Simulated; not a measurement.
# SmS, PBEsol with spin-orbit coupling: a self-consistent calculation at fixed positions

Program: an electronic-structure code (development build), plane waves with its own PAW datasets. The cell matches entry 1538008 of the Crystallography Open Database, at 0.974 times its volume per atom.

## Input

Lengths are in Å, energies in eV and positions fractional. Keys for the starting density, mixing and convergence are left out.

```yaml
crystal:
  lattice:
    - [0.0, 2.9563976, 2.9563976]
    - [2.9563976, 0.0, 2.9563976]
    - [2.9563976, 2.9563976, 0.0]
  atoms:
    - { symbol: Sm, position: [0.5, 0.5, 0.5], spin: 5, spin_axis: [-0.0563, 0.16968, -0.98389] }
    - { symbol: S, position: [0.0, 0.0, 0.0] }
kpoints:
  mp_grid: { grid: [5, 5, 5], shift: [0.0, 0.0, 0.0] }
magnetization:
  noncollinear: true
  spin_orbit: true
scf:
  occupations: { method: gaussian, width: 0.1358 }
hamiltonian:
  pseudopotentials: { kind: paw_fr }
  xc: pbesol
basis:
  ecutwfc: 420
```

## Result

- Free energy: -9042.4678 eV per cell, -4521.2339 eV per atom (its zero depends on the PAW datasets)
- Energy extrapolated to zero smearing: -9042.4196 eV per cell
- Valence electrons: 22
- k-points at the start of the run: 63
- Spin: spinor wavefunctions
- Total spin moment of the cell: about (0.0, -0.1, -5.9) μB

Electrons near each atom are the smooth valence density's integral over a sphere (radii in Å: Sm 1.40, S 1.32). The spheres may overlap, only waves up to 11 Å⁻¹ are summed, and the values aren't ionic charges. The spin moments are the program's own, under a smooth weight round each atom that overlaps its neighbours', so an atom can show some of a neighbour's spin and they needn't add up to the total.

| Atom | Electrons | Spin moment (x, y, z), μB |
|---|---|---|
| Sm 1 | 13.72 | 0.03, -0.05, -5.31 |
| S 2 | 5.34 | 0.00, 0.00, 0.03 |

Long-wave Fourier components of the smooth valence density, as its integral over the cell times exp(-iG·r), in electrons:

| h k l | d, Å | Re | Im |
|---|---|---|---|
| 0 1 0 | 3.414 | -6.55 | 0.00 |
| 1 0 0 | 3.414 | -6.55 | 0.00 |
| 0 0 1 | 3.414 | -6.55 | 0.00 |
| 1 1 1 | 3.414 | -6.55 | 0.00 |
| 0 1 1 | 2.956 | 11.2 | 0.00 |
| 1 0 1 | 2.956 | 11.2 | 0.00 |
| 1 1 0 | 2.956 | 11.2 | 0.00 |
| 0 1 -1 | 2.091 | 6.56 | 0.00 |
| 1 0 -1 | 2.091 | 6.56 | 0.00 |
| 1 1 2 | 2.091 | 6.56 | 0.00 |
| 1 2 1 | 2.091 | 6.56 | 0.00 |
| 1 -1 0 | 2.091 | 6.56 | 0.00 |
| 2 1 1 | 2.091 | 6.56 | 0.00 |
| 0 1 2 | 1.783 | -3.85 | 0.00 |

This state isn't known to be the ground state. An open f shell has many self-consistent states, and a run often ends in a higher one.
